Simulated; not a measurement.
# CsO2, a composed functional: a self-consistent calculation at fixed positions

Program: an electronic-structure code (development build), plane waves with its own PAW datasets. The cell is strained, with displaced atoms. It was generated, and needn't be a real material.

## Input

Lengths are in Å, energies in eV and positions fractional. Keys for the starting density, mixing and convergence are left out.

```yaml
crystal:
  lattice:
    - [0.010235, 4.475835, 0.017118]
    - [4.454437, 0.010235, 0.005414]
    - [2.227892, 2.228984, -3.64088]
  atoms:
    - { symbol: Cs, position: [0.975159, 0.038436, 0.975436] }
    - { symbol: O, position: [0.409844, 0.413374, 0.175018] }
    - { symbol: O, position: [0.592297, 0.574656, 0.818294] }
kpoints:
  mp_grid: { grid: [3, 3, 3], shift: [0, 0, 0] }
magnetization:
  spin_polarized: false
scf:
  occupations: { method: fermi_dirac }
hamiltonian:
  pseudopotentials: { kind: paw }
  xc: { preset: r2scan0, exx: 0.341 }
basis:
  ecutwfc: 500
```

## Result

The hybrid ran on the mesh above. Its free energy and density were then corrected to a 5×5×5 mesh, by adding the change that an r2SCAN run showed between the two meshes.

- Free energy: -6818.4658 eV per cell, -2272.8219 eV per atom (its zero depends on the PAW datasets)
- Valence electrons: 21
- k-points at the start of the run: 14
- Spin: not polarised

Electrons near each atom are the smooth valence density's integral over a sphere (radii in Å: Cs 1.40, O 0.95). The spheres may overlap, only waves up to 11 Å⁻¹ are summed, and the values aren't ionic charges.

| Atom | Electrons |
|---|---|
| Cs 1 | 6.69 |
| O 2 | 5.82 |
| O 3 | 5.82 |

Long-wave Fourier components of the smooth valence density, as its integral over the cell times exp(-iG·r), in electrons:

| h k l | d, Å | Re | Im |
|---|---|---|---|
| 1 0 0 | 3.829 | -3.93 | 0.74 |
| 0 1 0 | 3.807 | -4.35 | -1.38 |
| 1 0 1 | 3.803 | -4.22 | 1.22 |
| 0 1 1 | 3.799 | -3.66 | -0.85 |
| 0 0 1 | 3.652 | 8.15 | 0.72 |
| 1 1 1 | 3.164 | 12.4 | 0.70 |
| 1 -1 0 | 3.150 | 11.9 | 0.88 |
| 1 1 0 | 2.400 | 4.92 | -0.03 |
| 1 -1 -1 | 2.390 | 4.07 | 0.21 |
| 1 1 2 | 2.383 | 4.25 | 0.54 |
| 1 -1 1 | 2.381 | 4.74 | 0.74 |
| 2 0 1 | 2.238 | 7.63 | 0.57 |
| 0 2 1 | 2.227 | 7.57 | 0.26 |
| 1 0 -1 | 2.146 | 2.10 | -0.03 |

This state isn't known to be the ground state.
